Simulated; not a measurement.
# Cd12Sc, r2SCAN: a self-consistent calculation at fixed positions

Program: an electronic-structure code (development build), plane waves with its own PAW datasets. The cell is a known structure type with other elements put in, then strained and with its atoms displaced. It was generated, and needn't be a real material.

## Input

Lengths are in Å, energies in eV and positions fractional. Keys for the starting density, mixing and convergence are left out.

```yaml
crystal:
  lattice:
    - [-0.007582, 0.014936, 6.236396]
    - [5.260215, -5.257615, 3.098891]
    - [5.157879, 5.147696, -3.111893]
  atoms:
    - { symbol: Cd, position: [0.520112, 0.991642, 0.510725] }
    - { symbol: Cd, position: [0.48995, 0.504843, 0.984896] }
    - { symbol: Cd, position: [0.97553, 0.008496, 0.500648] }
    - { symbol: Cd, position: [0.997723, 0.509604, 0.001414] }
    - { symbol: Sc, position: [0.01145, 0.006428, 0.01902] }
    - { symbol: Cd, position: [0.972142, 0.364756, 0.356938] }
    - { symbol: Cd, position: [0.378278, 0.622626, 0.362645] }
    - { symbol: Cd, position: [0.971627, 0.64253, 0.629354] }
    - { symbol: Cd, position: [0.625351, 0.355021, 0.62047] }
    - { symbol: Cd, position: [0.494951, 0.777967, 0.776087] }
    - { symbol: Cd, position: [0.273022, 0.226061, 0.76282] }
    - { symbol: Cd, position: [0.527346, 0.212177, 0.233193] }
    - { symbol: Cd, position: [0.73971, 0.767517, 0.227578] }
kpoints:
  mp_grid: { grid: [4, 3, 3], shift: [0.0, 0.5, 0.0] }
magnetization:
  spin_polarized: false
scf:
  occupations: { method: gaussian, width: 0.0106 }
  lower_state_search: "off"
hamiltonian:
  pseudopotentials: { kind: paw }
  xc: r2scan
basis:
  ecutwfc: 500
```

## Result

- Free energy: -101356.9993 eV per cell, -7796.6923 eV per atom (its zero depends on the PAW datasets)
- Energy extrapolated to zero smearing: -101356.9990 eV per cell
- Valence electrons: 251
- k-points at the start of the run: 19
- Spin: not polarised

Electrons near each atom are the smooth valence density's integral over a sphere (radii in Å: Cd 1.40, Sc 1.40). The spheres may overlap, only waves up to 11 Å⁻¹ are summed, and the values aren't ionic charges.

| Atom | Electrons |
|---|---|
| Cd 1 | 18.69 |
| Cd 2 | 18.67 |
| Cd 3 | 18.70 |
| Cd 4 | 18.66 |
| Sc 5 | 9.09 |
| Cd 6 | 18.66 |
| Cd 7 | 18.66 |
| Cd 8 | 18.66 |
| Cd 9 | 18.68 |
| Cd 10 | 18.65 |
| Cd 11 | 18.64 |
| Cd 12 | 18.67 |
| Cd 13 | 18.67 |

Long-wave Fourier components of the smooth valence density, as its integral over the cell times exp(-iG·r), in electrons:

| h k l | d, Å | Re | Im |
|---|---|---|---|
| 0 1 0 | 7.445 | -26.4 | 0.41 |
| 0 0 1 | 7.290 | -31.1 | -0.68 |
| 1 0 0 | 5.362 | -20.0 | 12.3 |
| 1 0 -1 | 5.356 | -21.8 | -4.88 |
| 1 1 0 | 5.345 | -17.2 | 2.84 |
| 1 1 -1 | 5.340 | -18.4 | 1.99 |
| 0 1 -1 | 5.209 | -27.6 | 2.61 |
| 0 1 1 | 5.208 | -29.6 | 5.73 |
| 1 -1 0 | 3.763 | 6.94 | 1.30 |
| 1 -1 -1 | 3.760 | 5.51 | -5.13 |
| 1 2 0 | 3.745 | 7.44 | -5.10 |
| 1 2 -1 | 3.743 | 7.70 | -3.41 |
| 0 2 0 | 3.723 | 1.89 | -6.54 |
| 1 0 1 | 3.718 | 15.9 | -13.5 |

This state isn't known to be the ground state.
